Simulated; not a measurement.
# Mo2Zn2O8, r2SCAN with spin-orbit coupling: a self-consistent calculation at fixed positions

Program: an electronic-structure code (development build), plane waves with its own PAW datasets. The cell is strained, with displaced atoms. It was generated, and needn't be a real material.

## Input

Lengths are in Å, energies in eV and positions fractional. Keys for the starting density, mixing and convergence are left out.

```yaml
crystal:
  lattice:
    - [4.831934, -0.000142, 0.000641]
    - [-0.000173, 5.907893, 0.016152]
    - [-0.02667, 0.013782, 5.058823]
  atoms:
    - { symbol: Mo, position: [0.001916, 0.794976, 0.258065] }
    - { symbol: Mo, position: [0.008075, 0.188643, 0.749339] }
    - { symbol: Zn, position: [0.499652, 0.70166, 0.763602] }
    - { symbol: Zn, position: [0.506227, 0.310698, 0.240137] }
    - { symbol: O, position: [0.250155, 0.612096, 0.416001] }
    - { symbol: O, position: [0.758145, 0.627119, 0.114557] }
    - { symbol: O, position: [0.751771, 0.385071, 0.606291] }
    - { symbol: O, position: [0.247581, 0.371693, 0.901419] }
    - { symbol: O, position: [0.780012, 0.892624, 0.548672] }
    - { symbol: O, position: [0.207794, 0.881035, 0.95868] }
    - { symbol: O, position: [0.241866, 0.117361, 0.451755] }
    - { symbol: O, position: [0.792446, 0.095354, 0.060699] }
kpoints:
  mp_grid: { grid: [4, 3, 4], shift: [0.0, 0.5, 0.0] }
magnetization:
  noncollinear: true
  spin_orbit: true
scf:
  occupations: { method: fermi_dirac }
hamiltonian:
  pseudopotentials: { kind: paw_fr }
  xc: r2scan
basis:
  ecutwfc: 500
```

## Result

- Free energy: -21120.9650 eV per cell, -1760.0804 eV per atom (its zero depends on the PAW datasets)
- Energy extrapolated to zero smearing: -21120.9650 eV per cell
- Valence electrons: 100
- k-points at the start of the run: 26
- Spin: spinor wavefunctions, with every site's spin moment under 0.01 μB

Electrons near each atom are the smooth valence density's integral over a sphere (radii in Å: Mo 1.40, Zn 1.40, O 0.95). The spheres may overlap, only waves up to 11 Å⁻¹ are summed, and the values aren't ionic charges.

| Atom | Electrons |
|---|---|
| Mo 1 | 13.91 |
| Mo 2 | 13.45 |
| Zn 3 | 11.12 |
| Zn 4 | 11.15 |
| O 5 | 5.73 |
| O 6 | 5.82 |
| O 7 | 5.68 |
| O 8 | 5.76 |
| O 9 | 5.72 |
| O 10 | 5.76 |
| O 11 | 5.70 |
| O 12 | 5.70 |

Long-wave Fourier components of the smooth valence density, as the integral over the cell of the density times exp(-iG·r), in electrons:

| h k l | d, Å | Re | Im |
|---|---|---|---|
| 0 1 0 | 5.908 | 1.48 | 0.91 |
| 0 0 1 | 5.059 | 0.33 | -0.43 |
| 1 0 0 | 4.832 | 5.38 | -0.38 |
| 0 1 1 | 3.853 | 4.43 | 1.17 |
| 0 1 -1 | 3.832 | -3.64 | -0.62 |
| 1 -1 0 | 3.740 | 15.6 | -0.41 |
| 1 1 0 | 3.740 | 13.6 | 1.05 |
| 1 0 -1 | 3.503 | -1.55 | 0.04 |
| 1 0 1 | 3.485 | 1.07 | -0.02 |
| 1 -1 -1 | 3.018 | 29.5 | 0.25 |
| 1 1 -1 | 3.008 | -27.3 | -0.60 |
| 1 1 1 | 3.007 | 31.2 | -0.67 |
| 1 -1 1 | 2.997 | -28.7 | 0.97 |
| 0 2 0 | 2.954 | -20.1 | 0.04 |

This state isn't known to be the ground state.
